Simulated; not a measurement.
# Sn4Nb4Rh4Ni, PBE: a self-consistent calculation at fixed positions

Program: an electronic-structure code (development build), plane waves with its own PAW datasets. The cell is a crystal's, with a point defect. It was generated, and needn't be a real material.

## Input

Lengths are in Å, energies in eV and positions fractional. Keys for the starting density, mixing and convergence are left out.

```yaml
crystal:
  lattice:
    - [-3.233703, 6.19487, 3.091784]
    - [3.322374, -3.161929, 6.401228]
    - [3.321443, 3.145243, -0.007877]
  atoms:
    - { symbol: Sn, position: [0.120585, 0.187308, 0.421136] }
    - { symbol: Sn, position: [0.126552, 0.681284, 0.948782] }
    - { symbol: Sn, position: [0.629769, 0.932437, 0.175112] }
    - { symbol: Sn, position: [0.620572, 0.437896, 0.689967] }
    - { symbol: Nb, position: [0.013886, 0.994597, 0.004] }
    - { symbol: Nb, position: [0.998372, 0.494347, 0.512827] }
    - { symbol: Nb, position: [0.492393, 0.744238, 0.770788] }
    - { symbol: Nb, position: [0.501982, 0.229868, 0.24175] }
    - { symbol: Rh, position: [0.259039, 0.382619, 0.870215] }
    - { symbol: Rh, position: [0.275352, 0.882902, 0.331941] }
    - { symbol: Rh, position: [0.748379, 0.121834, 0.625847] }
    - { symbol: Rh, position: [0.751135, 0.62619, 0.114202] }
    - { symbol: Ni, position: [0.384638, 0.086781, 0.776109] }
kpoints:
  mp_grid: { grid: [3, 3, 4], shift: [0.5, 0.0, 0.0] }
magnetization:
  spin_polarized: false
scf:
  occupations: { method: fermi_dirac }
  lower_state_search: "off"
hamiltonian:
  pseudopotentials: { kind: paw }
  xc: pbe
basis:
  ecutwfc: 420
```

## Result

- Free energy: -73754.1481 eV per cell, -5673.3960 eV per atom (its zero depends on the PAW datasets)
- Energy extrapolated to zero smearing: -73753.9095 eV per cell
- Valence electrons: 194
- k-points at the start of the run: 19
- Spin: not polarised

Electrons near each atom are the smooth valence density's integral over a sphere (radii in Å: Sn 1.40, Nb 1.40, Rh 1.40, Ni 1.38). The spheres may overlap, only waves up to 11 Å⁻¹ are summed, and the values aren't ionic charges.

| Atom | Electrons |
|---|---|
| Sn 1 | 12.59 |
| Sn 2 | 12.64 |
| Sn 3 | 12.66 |
| Sn 4 | 12.59 |
| Nb 5 | 11.19 |
| Nb 6 | 11.13 |
| Nb 7 | 11.19 |
| Nb 8 | 11.27 |
| Rh 9 | 16.18 |
| Rh 10 | 16.20 |
| Rh 11 | 16.15 |
| Rh 12 | 16.11 |
| Ni 13 | 17.67 |

Long-wave Fourier components of the smooth valence density, as its integral over the cell times exp(-iG·r), in electrons:

| h k l | d, Å | Re | Im |
|---|---|---|---|
| 0 1 0 | 7.731 | 15.4 | -8.33 |
| 1 0 0 | 7.267 | -16.0 | -12.2 |
| 1 -1 0 | 5.876 | -6.80 | -14.3 |
| 1 1 0 | 4.858 | -17.6 | -4.04 |
| 0 0 1 | 4.417 | 9.27 | 13.4 |
| 1 0 1 | 4.300 | 4.15 | -16.3 |
| 0 1 1 | 3.967 | 11.8 | 10.9 |
| 0 2 0 | 3.865 | 10.1 | -15.2 |
| 1 -1 1 | 3.819 | 11.7 | -6.99 |
| 0 1 -1 | 3.715 | -21.7 | 33.4 |
| 1 -2 0 | 3.715 | -12.6 | 20.1 |
| 1 1 1 | 3.700 | -18.5 | 22.4 |
| 2 0 0 | 3.634 | -14.3 | -18.4 |
| 2 -1 0 | 3.557 | -3.27 | 14.6 |

This state isn't known to be the ground state.
